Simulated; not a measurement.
# PrTe, PBE: a self-consistent calculation at fixed positions

Program: an electronic-structure code (development build), plane waves with its own PAW datasets. The cell matches entry 9008705 of the Crystallography Open Database, at 1.008 times its volume per atom.

## Input

Lengths are in Å, energies in eV and positions fractional. Keys for the starting density, mixing and convergence are left out.

```yaml
crystal:
  lattice:
    - [0.0, 3.162639, 3.162639]
    - [3.162639, 0.0, 3.162639]
    - [3.162639, 3.162639, 0.0]
  atoms:
    - { symbol: Pr, position: [0.0, 0.0, 0.0] }
    - { symbol: Te, position: [0.5, 0.5, 0.5] }
kpoints:
  mp_grid: { grid: [5, 5, 5], shift: [0.0, 0.0, 0.0] }
magnetization:
  spin_polarized: false
scf:
  occupations: { method: fermi_dirac }
  lower_state_search: "off"
hamiltonian:
  pseudopotentials: { kind: paw }
  xc: pbe
basis:
  ecutwfc: 420
```

## Result

- Free energy: -13916.9654 eV per cell, -6958.4827 eV per atom (its zero depends on the PAW datasets)
- Energy extrapolated to zero smearing: -13916.7206 eV per cell
- Valence electrons: 29
- k-points at the start of the run: 10
- Spin: not polarised

Electrons near each atom are the smooth valence density's integral over a sphere (radii in Å: Pr 1.40, Te 1.40). The spheres may overlap, only waves up to 11 Å⁻¹ are summed, and the values aren't ionic charges.

| Atom | Electrons |
|---|---|
| Pr 1 | 10.43 |
| Te 2 | 14.27 |

Long-wave Fourier components of the smooth valence density, as its integral over the cell times exp(-iG·r), in electrons:

| h k l | d, Å | Re | Im |
|---|---|---|---|
| 0 0 1 | 3.652 | -3.86 | 0.00 |
| 0 1 0 | 3.652 | -3.86 | 0.00 |
| 1 0 0 | 3.652 | -3.86 | 0.00 |
| 1 1 1 | 3.652 | -3.86 | 0.00 |
| 0 1 1 | 3.163 | 15.8 | 0.00 |
| 1 0 1 | 3.163 | 15.8 | 0.00 |
| 1 1 0 | 3.163 | 15.8 | 0.00 |
| 0 1 -1 | 2.236 | 10.2 | 0.00 |
| 1 0 -1 | 2.236 | 10.2 | 0.00 |
| 1 1 2 | 2.236 | 10.2 | 0.00 |
| 1 2 1 | 2.236 | 10.2 | 0.00 |
| 1 -1 0 | 2.236 | 10.2 | 0.00 |
| 2 1 1 | 2.236 | 10.2 | 0.00 |
| 0 1 2 | 1.907 | -3.41 | 0.00 |

This state isn't known to be the ground state.
